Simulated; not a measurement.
# Ni2O2, a composed functional: a self-consistent calculation at fixed positions

Program: an electronic-structure code (development build), plane waves with its own PAW datasets. The cell is strained, with displaced atoms. It was generated, and needn't be a real material.

## Input

Lengths are in Å, energies in eV and positions fractional. Keys for the starting density, mixing and convergence are left out.

```yaml
crystal:
  lattice:
    - [-2.157776, 4.276787, 2.215496]
    - [2.144174, 0.030736, 2.140422]
    - [2.161961, 2.134011, 0.012949]
  atoms:
    - { symbol: Ni, position: [0.014989, 0.981483, 0.915862], spin: 2.0 }
    - { symbol: Ni, position: [0.495601, 0.602378, 0.906561], spin: 2.0 }
    - { symbol: O, position: [0.23598, 0.757871, 0.445767], spin: 0.0 }
    - { symbol: O, position: [0.691084, 0.206006, 0.561015], spin: 0.0 }
kpoints:
  mp_grid: { grid: [4, 7, 7], shift: [0, 0, 0] }
magnetization:
  spin_polarized: true
scf:
  occupations: { method: fermi_dirac }
hamiltonian:
  pseudopotentials: { kind: paw }
  xc: { exchange: pbe, correlation: pbe, exx: { coeff: 0.068 } }
basis:
  ecutwfc: 420
```

## Result

- Free energy: -12810.4443 eV per cell, -3202.6111 eV per atom (its zero depends on the PAW datasets)
- Energy extrapolated to zero smearing: -12810.4441 eV per cell
- Valence electrons: 48
- k-points at the start of the run: 99
- Spin: collinear
- Total spin moment of the cell: about 0.0 μB

Electrons near each atom are the smooth valence density's integral over a sphere (radii in Å: Ni 1.38, O 0.95). The spheres may overlap, only waves up to 11 Å⁻¹ are summed, and the values aren't ionic charges. The spin moments are the program's own, from other spheres that don't overlap.

| Atom | Electrons | Spin moment, μB |
|---|---|---|
| Ni 1 | 17.40 | -1.47 |
| Ni 2 | 18.08 | 1.38 |
| O 3 | 5.69 | -0.08 |
| O 4 | 5.72 | 0.06 |

Long-wave Fourier components of the smooth valence density, as its integral over the cell times exp(-iG·r), in electrons:

| h k l | d, Å | Re | Im |
|---|---|---|---|
| 1 0 0 | 5.005 | -1.57 | -2.27 |
| 0 1 1 | 2.598 | -0.93 | 8.40 |
| 0 1 0 | 2.567 | 3.69 | 9.04 |
| 1 0 1 | 2.562 | -0.58 | -2.30 |
| 2 0 0 | 2.502 | 17.6 | -4.98 |
| 1 1 1 | 2.492 | 15.3 | 3.61 |
| 0 0 1 | 2.472 | 13.4 | 13.1 |
| 1 -1 0 | 2.445 | 13.7 | 4.12 |
| 1 -1 -1 | 2.156 | 25.5 | -5.74 |
| 1 1 0 | 2.152 | 26.1 | -4.08 |
| 2 0 1 | 2.128 | 25.0 | 13.0 |
| 2 1 1 | 1.985 | -0.66 | 4.88 |
| 1 0 -1 | 1.981 | 2.42 | 0.14 |
| 2 -1 0 | 1.950 | 2.61 | -9.53 |

This state isn't known to be the ground state.
